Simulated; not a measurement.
# Mo2Mn4O8, PBE +U: a self-consistent calculation at fixed positions

Program: an electronic-structure code (development build), plane waves with its own PAW datasets. The cell is a known structure type with other elements put in, then strained and with its atoms displaced. It was generated, and needn't be a real material.

## Input

Lengths are in Å, energies in eV and positions fractional. Keys for the starting density, mixing and convergence are left out.

```yaml
crystal:
  lattice:
    - [0.000219, 5.925303, 0.002715]
    - [5.926659, 0.000219, -0.003115]
    - [2.965952, 2.96057, -4.78079]
  atoms:
    - { symbol: Mo, position: [0.970444, 0.98647, 0.013129] }
    - { symbol: Mo, position: [0.787252, 0.287343, 0.462866] }
    - { symbol: Mn, position: [0.860527, 0.583951, 0.785093] }
    - { symbol: Mn, position: [0.403262, 0.650089, 0.2385] }
    - { symbol: Mn, position: [0.370848, 0.63231, 0.727805] }
    - { symbol: Mn, position: [0.397899, 0.127461, 0.238933] }
    - { symbol: O, position: [0.610603, 0.396793, 0.243129] }
    - { symbol: O, position: [0.180113, 0.445591, 0.684336] }
    - { symbol: O, position: [0.155982, 0.396329, 0.21541] }
    - { symbol: O, position: [0.11458, 0.82843, 0.77967] }
    - { symbol: O, position: [0.104731, 0.848915, 0.288297] }
    - { symbol: O, position: [0.623513, 0.359296, 0.780125] }
    - { symbol: O, position: [0.598153, 0.858723, 0.23663] }
    - { symbol: O, position: [0.651959, 0.850785, 0.749667] }
kpoints:
  mp_grid: { grid: [4, 4, 4], shift: [0.5, 0.5, 0.0] }
magnetization:
  spin_polarized: true
scf:
  occupations: { method: fermi_dirac }
hamiltonian:
  pseudopotentials: { kind: paw }
  xc: pbe
  hubbard:
    projectors: all-electron-ortho-atomic
    sites:
      - { species: Mn, l: d, u_eff: 2.95 }
      - { species: Mo, l: d, u_eff: 2.62 }
total_charge: 1
basis:
  ecutwfc: 420
```

## Result

- Free energy: -30046.8864 eV per cell, -2146.2062 eV per atom (its zero depends on the PAW datasets)
- Energy extrapolated to zero smearing: -30046.8320 eV per cell
- Valence electrons: 135
- k-points at the start of the run: 32
- Spin: collinear
- Total spin moment of the cell: about -13.0 μB

Electrons near each atom are the smooth valence density's integral over a sphere (radii in Å: Mo 1.40, Mn 1.40, O 0.95). The spheres may overlap, only waves up to 11 Å⁻¹ are summed, and the values aren't ionic charges. The spin moments are the program's own, from other spheres that don't overlap.

| Atom | Electrons | Spin moment, μB |
|---|---|---|
| Mo 1 | 12.67 | -1.25 |
| Mo 2 | 12.69 | -1.06 |
| Mn 3 | 14.62 | -3.71 |
| Mn 4 | 15.21 | -3.22 |
| Mn 5 | 14.80 | -3.42 |
| Mn 6 | 14.33 | 3.90 |
| O 7 | 5.76 | -0.02 |
| O 8 | 5.75 | -0.01 |
| O 9 | 5.72 | 0.01 |
| O 10 | 5.72 | 0.01 |
| O 11 | 5.62 | 0.01 |
| O 12 | 5.70 | 0.02 |
| O 13 | 5.95 | 0.00 |
| O 14 | 5.61 | 0.02 |

Long-wave Fourier components of the smooth valence density, as its integral over the cell times exp(-iG·r), in electrons:

| h k l | d, Å | Re | Im |
|---|---|---|---|
| 0 1 1 | 5.040 | -5.76 | -10.6 |
| 1 0 0 | 5.039 | -9.98 | -3.33 |
| 0 1 0 | 5.035 | -14.8 | 12.7 |
| 1 0 1 | 5.035 | -6.08 | 15.4 |
| 0 0 1 | 4.781 | 3.43 | -3.99 |
| 1 1 1 | 4.191 | -5.30 | 4.38 |
| 1 -1 0 | 4.190 | -3.72 | 1.04 |
| 1 -1 -1 | 3.153 | 15.0 | -2.81 |
| 1 1 2 | 3.151 | 16.2 | 3.54 |
| 1 1 0 | 3.151 | 16.0 | -0.14 |
| 1 -1 1 | 3.149 | 15.3 | -5.58 |
| 0 2 1 | 2.963 | 15.1 | 3.79 |
| 2 0 1 | 2.963 | 14.2 | -12.1 |
| 0 1 2 | 2.808 | 20.8 | -21.0 |

This state isn't known to be the ground state.
